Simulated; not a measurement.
# Br4Pr2, a composed functional +U: a self-consistent calculation at fixed positions

Program: an electronic-structure code (development build), plane waves with its own PAW datasets. The cell is a known structure type with other elements put in, at an estimated volume. It was generated, and needn't be a real material.

## Input

Lengths are in Å, energies in eV and positions fractional. Keys for the starting density, mixing and convergence are left out.

```yaml
crystal:
  lattice:
    - [6.68378178, 0.0, 0.0]
    - [0.0, 6.97513208, 0.0]
    - [0.0, 0.0, 4.40780366]
  atoms:
    - { symbol: Br, position: [0.275, 0.325, 0.0] }
    - { symbol: Br, position: [0.725, 0.675, 0.0] }
    - { symbol: Br, position: [0.775, 0.175, 0.5] }
    - { symbol: Br, position: [0.225, 0.825, 0.5] }
    - { symbol: Pr, position: [0.0, 0.0, 0.0] }
    - { symbol: Pr, position: [0.5, 0.5, 0.5] }
kpoints:
  mp_grid: { grid: [3, 3, 4], shift: [0.0, 0.5, 0.5] }
magnetization:
  spin_polarized: false
scf:
  occupations: { method: methfessel_paxton, width: 0.0293 }
hamiltonian:
  pseudopotentials: { kind: paw }
  xc: { exchange: { rpbe: 0.72, slater: 0.28 }, correlation: lyp }
  hubbard:
    projectors: all-electron-ortho-atomic
    sites: [{ species: Pr, l: f, u: 4.14, j: 0.48 }]
basis:
  ecutwfc: 420
```

## Result

- Free energy: -24741.6111 eV per cell, -4123.6019 eV per atom (its zero depends on the PAW datasets)
- Energy extrapolated to zero smearing: -24741.6113 eV per cell
- Valence electrons: 54
- k-points at the start of the run: 18 (the crystal's symmetry wasn't imposed)
- Spin: not polarised

Electrons near each atom are the smooth valence density's integral over a sphere (radii in Å: Br 1.40, Pr 1.40). The spheres may overlap, only waves up to 11 Å⁻¹ are summed, and the values aren't ionic charges.

| Atom | Electrons |
|---|---|
| Br 1 | 6.18 |
| Br 2 | 6.18 |
| Br 3 | 6.18 |
| Br 4 | 6.18 |
| Pr 5 | 10.47 |
| Pr 6 | 10.47 |

Eigenvalues of the Hubbard occupation matrices (for one spin):

- Pr 5 4f: 0.00 0.00 0.00 0.01 0.04 0.13 0.99
- Pr 6 4f: 0.00 0.00 0.00 0.01 0.04 0.13 0.99

Long-wave Fourier components of the smooth valence density, as its integral over the cell times exp(-iG·r), in electrons:

| h k l | d, Å | Re | Im |
|---|---|---|---|
| 1 1 0 | 4.826 | 19.3 | 0.00 |
| 1 -1 0 | 4.826 | 19.3 | 0.00 |
| 0 1 1 | 3.726 | 7.32 | 0.00 |
| 0 1 -1 | 3.726 | 7.32 | 0.00 |
| 1 0 1 | 3.680 | 11.9 | 0.00 |
| 1 0 -1 | 3.680 | 11.9 | 0.00 |
| 0 2 0 | 3.488 | 5.08 | 0.00 |
| 2 0 0 | 3.342 | -0.05 | 0.00 |
| 1 1 1 | 3.255 | -11.6 | 0.00 |
| 1 1 -1 | 3.255 | -11.6 | 0.00 |
| 1 -1 1 | 3.255 | 11.6 | 0.00 |
| 1 -1 -1 | 3.255 | 11.6 | 0.00 |
| 1 2 0 | 3.092 | 9.83 | 0.00 |
| 1 -2 0 | 3.092 | -9.83 | 0.00 |

This state isn't known to be the ground state.
